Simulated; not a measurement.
# Sc2Ru2Ge4W2, r2SCAN: a self-consistent calculation at fixed positions

Program: an electronic-structure code (development build), plane waves with its own PAW datasets. The cell is a stack of two films. It was generated, and needn't be a real material.

## Input

Lengths are in Å, energies in eV and positions fractional. Keys for the starting density, mixing and convergence are left out.

```yaml
crystal:
  lattice:
    - [3.279852, -0.016082, -0.001872]
    - [-0.016082, 3.321179, 0.015371]
    - [-0.008705, 0.071458, 15.532579]
  atoms:
    - { symbol: Sc, position: [0.198005, 0.620664, 0.153135] }
    - { symbol: Sc, position: [0.232015, 0.595733, 0.373507] }
    - { symbol: Ru, position: [0.715246, 0.092842, 0.052206] }
    - { symbol: Ru, position: [0.705043, 0.032885, 0.242246] }
    - { symbol: Ge, position: [0.168445, 0.008255, 0.665695] }
    - { symbol: Ge, position: [0.597661, 0.535207, 0.958814] }
    - { symbol: Ge, position: [0.073209, 0.013996, 0.493796] }
    - { symbol: Ge, position: [0.611053, 0.511804, 0.775583] }
    - { symbol: W, position: [0.632749, 0.492039, 0.569739] }
    - { symbol: W, position: [0.149906, 0.116783, 0.855308] }
kpoints:
  mp_grid: { grid: [6, 5, 2], shift: [0.0, 0.5, 0.0] }
magnetization:
  spin_polarized: false
scf:
  occupations: { method: gaussian, width: 0.1141 }
  lower_state_search: "off"
hamiltonian:
  pseudopotentials: { kind: paw }
  xc: r2scan
basis:
  ecutwfc: 500
```

## Result

- Free energy: -54066.4443 eV per cell, -5406.6444 eV per atom (its zero depends on the PAW datasets)
- Energy extrapolated to zero smearing: -54066.4270 eV per cell
- Valence electrons: 138
- k-points at the start of the run: 32
- Spin: not polarised

Electrons near each atom are the smooth valence density's integral over a sphere (radii in Å: Sc 1.40, Ru 1.40, Ge 1.40, W 1.40). The spheres may overlap, only waves up to 11 Å⁻¹ are summed, and the values aren't ionic charges.

| Atom | Electrons |
|---|---|
| Sc 1 | 9.86 |
| Sc 2 | 9.59 |
| Ru 3 | 15.51 |
| Ru 4 | 15.12 |
| Ge 5 | 13.07 |
| Ge 6 | 13.68 |
| Ge 7 | 13.54 |
| Ge 8 | 13.34 |
| W 9 | 12.48 |
| W 10 | 12.49 |

Long-wave Fourier components of the smooth valence density, as its integral over the cell times exp(-iG·r), in electrons:

| h k l | d, Å | Re | Im |
|---|---|---|---|
| 0 0 1 | 15.532 | 5.07 | 7.81 |
| 0 0 2 | 7.766 | 3.94 | -7.10 |
| 0 0 3 | 5.177 | -6.65 | 5.53 |
| 0 0 4 | 3.883 | 10.9 | -4.10 |
| 0 1 0 | 3.321 | 6.74 | -3.82 |
| 1 0 0 | 3.280 | -4.89 | 5.49 |
| 0 1 1 | 3.254 | 0.46 | -13.1 |
| 0 1 -1 | 3.241 | -11.8 | 2.90 |
| 1 0 -1 | 3.210 | -19.9 | 20.4 |
| 1 0 1 | 3.208 | -9.36 | 14.1 |
| 0 0 5 | 3.106 | 5.44 | -4.19 |
| 0 1 2 | 3.064 | -1.63 | -13.6 |
| 0 1 -2 | 3.043 | -1.52 | 8.88 |
| 1 0 -2 | 3.022 | -3.08 | 5.51 |

This state isn't known to be the ground state.
